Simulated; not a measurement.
# EuSb2Mg2, r2SCAN: a self-consistent calculation at fixed positions

Program: an electronic-structure code (development build), plane waves with its own PAW datasets. The cell is a known structure type with other elements put in, at an estimated volume. It was generated, and needn't be a real material.

## Input

Lengths are in Å, energies in eV and positions fractional. Keys for the starting density, mixing and convergence are left out.

```yaml
crystal:
  lattice:
    - [4.756021, 0.0, 0.0]
    - [-2.378011, 4.118838, 0.0]
    - [0.0, 0.0, 7.810914]
  atoms:
    - { symbol: Eu, position: [0.0, 0.0, 0.0] }
    - { symbol: Sb, position: [0.6667, 0.3333, 0.24992] }
    - { symbol: Sb, position: [0.3333, 0.6667, 0.75008] }
    - { symbol: Mg, position: [0.6667, 0.3333, 0.6276] }
    - { symbol: Mg, position: [0.3333, 0.6667, 0.3724] }
kpoints:
  mp_grid: { grid: [5, 5, 3], shift: [0.0, 0.0, 0.0] }
magnetization:
  spin_polarized: false
scf:
  occupations: { method: fermi_dirac }
  lower_state_search: standard
hamiltonian:
  pseudopotentials: { kind: paw }
  xc: r2scan
basis:
  ecutwfc: 500
```

## Result

- Free energy: -25628.0883 eV per cell, -5125.6177 eV per atom (its zero depends on the PAW datasets)
- Energy extrapolated to zero smearing: -25628.0060 eV per cell
- Valence electrons: 67
- k-points at the start of the run: 38 (the crystal's symmetry wasn't imposed)
- Spin: not polarised

Electrons near each atom are the smooth valence density's integral over a sphere (radii in Å: Eu 1.40, Sb 1.40, Mg 1.40). The spheres may overlap, only waves up to 11 Å⁻¹ are summed, and the values aren't ionic charges.

| Atom | Electrons |
|---|---|
| Eu 1 | 14.67 |
| Sb 2 | 13.25 |
| Sb 3 | 13.25 |
| Mg 4 | 8.80 |
| Mg 5 | 8.80 |

Long-wave Fourier components of the smooth valence density, as its integral over the cell times exp(-iG·r), in electrons:

| h k l | d, Å | Re | Im |
|---|---|---|---|
| 0 0 1 | 7.811 | 2.36 | 0.00 |
| 0 1 0 | 4.119 | -7.05 | 0.00 |
| 1 -1 0 | 4.119 | -7.07 | 0.00 |
| 1 0 0 | 4.119 | -7.05 | 0.00 |
| 0 0 2 | 3.905 | -10.5 | 0.00 |
| 0 1 1 | 3.643 | 8.03 | 0.00 |
| 0 1 -1 | 3.643 | 24.9 | 0.00 |
| 1 -1 1 | 3.643 | 8.04 | 0.00 |
| 1 -1 -1 | 3.643 | 24.9 | 0.00 |
| 1 0 1 | 3.643 | 24.9 | 0.00 |
| 1 0 -1 | 3.643 | 8.03 | 0.00 |
| 0 1 2 | 2.834 | 5.98 | 0.00 |
| 0 1 -2 | 2.834 | 29.7 | 0.00 |
| 1 -1 2 | 2.834 | 5.99 | 0.00 |

This state isn't known to be the ground state.
